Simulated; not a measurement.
# Pb4Fe3O8Cl, a composed functional: a self-consistent calculation at fixed positions

Program: an electronic-structure code (development build), plane waves with its own PAW datasets. The cell is strained, with displaced atoms. It was generated, and needn't be a real material.

## Input

Lengths are in Å, energies in eV and positions fractional. Keys for the starting density, mixing and convergence are left out.

```yaml
crystal:
  lattice:
    - [3.877231, -0.037084, -0.005594]
    - [-0.037084, 3.847701, 0.054734]
    - [-0.021849, 0.213771, 14.826039]
  atoms:
    - { symbol: Pb, position: [0.903959, 0.032079, 0.001895] }
    - { symbol: Pb, position: [0.999906, 0.030832, 0.239261] }
    - { symbol: Pb, position: [0.010788, 0.988328, 0.490453] }
    - { symbol: Pb, position: [0.000817, 0.9634, 0.744668] }
    - { symbol: Fe, position: [0.543196, 0.463472, 0.372687] }
    - { symbol: Fe, position: [0.533396, 0.513499, 0.609408] }
    - { symbol: Fe, position: [0.52614, 0.5131, 0.88529] }
    - { symbol: O, position: [0.515533, 0.98322, 0.344212] }
    - { symbol: O, position: [0.968202, 0.474397, 0.353786] }
    - { symbol: O, position: [0.413324, 0.492225, 0.473611] }
    - { symbol: O, position: [0.577783, 0.003175, 0.615795] }
    - { symbol: O, position: [0.041154, 0.498143, 0.606242] }
    - { symbol: O, position: [0.490087, 0.491663, 0.747076] }
    - { symbol: O, position: [0.520233, 0.994399, 0.908609] }
    - { symbol: O, position: [0.002932, 0.466756, 0.929447] }
    - { symbol: Cl, position: [0.460699, 0.465136, 0.118486] }
kpoints:
  mp_grid: { grid: [5, 5, 2], shift: [0.5, 0.0, 0.5] }
magnetization:
  spin_polarized: false
scf:
  occupations: { method: fermi_dirac }
  lower_state_search: "off"
hamiltonian:
  pseudopotentials: { kind: paw }
  xc:
    exchange: { pbe: { weight: 1.0, kappa: 0.884, mu: 0.2796 } }
    correlation: { pbe: { weight: 1.0, beta: 0.0836 } }
basis:
  ecutwfc: 420
```

## Result

- Free energy: -67153.6709 eV per cell, -4197.1044 eV per atom (its zero depends on the PAW datasets)
- Energy extrapolated to zero smearing: -67153.3968 eV per cell
- Valence electrons: 159
- k-points at the start of the run: 25
- Spin: not polarised

Electrons near each atom are the smooth valence density's integral over a sphere (radii in Å: Pb 1.40, Fe 1.40, O 0.95, Cl 1.28). The spheres may overlap, only waves up to 11 Å⁻¹ are summed, and the values aren't ionic charges.

| Atom | Electrons |
|---|---|
| Pb 1 | 12.33 |
| Pb 2 | 11.86 |
| Pb 3 | 11.89 |
| Pb 4 | 11.78 |
| Fe 5 | 17.82 |
| Fe 6 | 16.43 |
| Fe 7 | 16.04 |
| O 8 | 5.65 |
| O 9 | 5.75 |
| O 10 | 5.84 |
| O 11 | 5.67 |
| O 12 | 5.66 |
| O 13 | 5.57 |
| O 14 | 5.74 |
| O 15 | 5.73 |
| Cl 16 | 6.23 |

Long-wave Fourier components of the smooth valence density, as its integral over the cell times exp(-iG·r), in electrons:

| h k l | d, Å | Re | Im |
|---|---|---|---|
| 0 0 1 | 14.822 | -17.4 | 12.2 |
| 0 0 2 | 7.411 | 9.00 | 18.4 |
| 0 0 3 | 4.941 | 16.5 | 16.3 |
| 1 0 0 | 3.877 | -15.5 | 11.8 |
| 0 1 0 | 3.846 | -15.9 | -4.38 |
| 1 0 -1 | 3.753 | 9.42 | 13.1 |
| 0 1 1 | 3.749 | 3.59 | -10.4 |
| 1 0 1 | 3.748 | 6.85 | -6.17 |
| 0 0 4 | 3.705 | -18.2 | 4.74 |
| 0 1 -1 | 3.697 | 18.2 | 7.18 |
| 0 1 2 | 3.454 | -3.01 | -11.3 |
| 1 0 -2 | 3.439 | 1.59 | 13.4 |
| 1 0 2 | 3.432 | -5.55 | -8.25 |
| 0 1 -2 | 3.374 | -7.91 | 8.12 |

This state isn't known to be the ground state.
